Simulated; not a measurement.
# Si4La4, a composed functional: a self-consistent calculation at fixed positions

Program: an electronic-structure code (development build), plane waves with its own PAW datasets. The cell is a known structure type with other elements put in, then strained and with its atoms displaced. It was generated, and needn't be a real material.

## Input

Lengths are in Å, energies in eV and positions fractional. Keys for the starting density, mixing and convergence are left out.

```yaml
crystal:
  lattice:
    - [8.450085, -0.008845, 0.058118]
    - [-0.004215, 3.771539, 0.102129]
    - [0.041675, 0.153686, 6.267113]
  atoms:
    - { symbol: Si, position: [0.001429, 0.256776, 0.623259] }
    - { symbol: Si, position: [0.489592, 0.816201, 0.129115] }
    - { symbol: Si, position: [0.523525, 0.189775, 0.886976] }
    - { symbol: Si, position: [0.940774, 0.672677, 0.374746] }
    - { symbol: La, position: [0.186754, 0.273062, 0.113508] }
    - { symbol: La, position: [0.297457, 0.808609, 0.621027] }
    - { symbol: La, position: [0.666854, 0.269142, 0.383396] }
    - { symbol: La, position: [0.837506, 0.74566, 0.897835] }
kpoints:
  mp_grid: { grid: [2, 5, 3], shift: [0.0, 0.5, 0.0] }
magnetization:
  spin_polarized: false
scf:
  occupations: { method: fermi_dirac }
  lower_state_search: "off"
hamiltonian:
  pseudopotentials: { kind: paw }
  xc: { exchange: rpbe, correlation: lyp }
basis:
  ecutwfc: 420
```

## Result

- Free energy: -27577.9115 eV per cell, -3447.2389 eV per atom (its zero depends on the PAW datasets)
- Energy extrapolated to zero smearing: -27577.7932 eV per cell
- Valence electrons: 60
- k-points at the start of the run: 16
- Spin: not polarised

Electrons near each atom are the smooth valence density's integral over a sphere (radii in Å: Si 1.40, La 1.40). The spheres may overlap, only waves up to 11 Å⁻¹ are summed, and the values aren't ionic charges.

| Atom | Electrons |
|---|---|
| Si 1 | 3.57 |
| Si 2 | 3.70 |
| Si 3 | 3.62 |
| Si 4 | 3.53 |
| La 5 | 8.29 |
| La 6 | 8.29 |
| La 7 | 8.37 |
| La 8 | 8.33 |

Long-wave Fourier components of the smooth valence density, as its integral over the cell times exp(-iG·r), in electrons:

| h k l | d, Å | Re | Im |
|---|---|---|---|
| 1 0 0 | 8.450 | 0.93 | 0.03 |
| 0 0 1 | 6.260 | 0.85 | -0.56 |
| 1 0 1 | 5.063 | 3.36 | 1.51 |
| 1 0 -1 | 4.998 | 0.83 | -2.00 |
| 2 0 0 | 4.225 | -7.62 | 0.30 |
| 0 1 0 | 3.768 | 0.90 | -0.54 |
| 2 0 1 | 3.524 | -8.08 | 1.04 |
| 2 0 -1 | 3.480 | 9.40 | 1.22 |
| 1 -1 0 | 3.445 | -2.38 | -3.45 |
| 1 1 0 | 3.438 | -2.94 | -0.36 |
| 0 1 1 | 3.304 | -7.98 | 2.91 |
| 0 1 -1 | 3.157 | 7.45 | -1.54 |
| 0 0 2 | 3.130 | 2.29 | -0.13 |
| 1 1 1 | 3.083 | -10.4 | 2.94 |

This state isn't known to be the ground state.
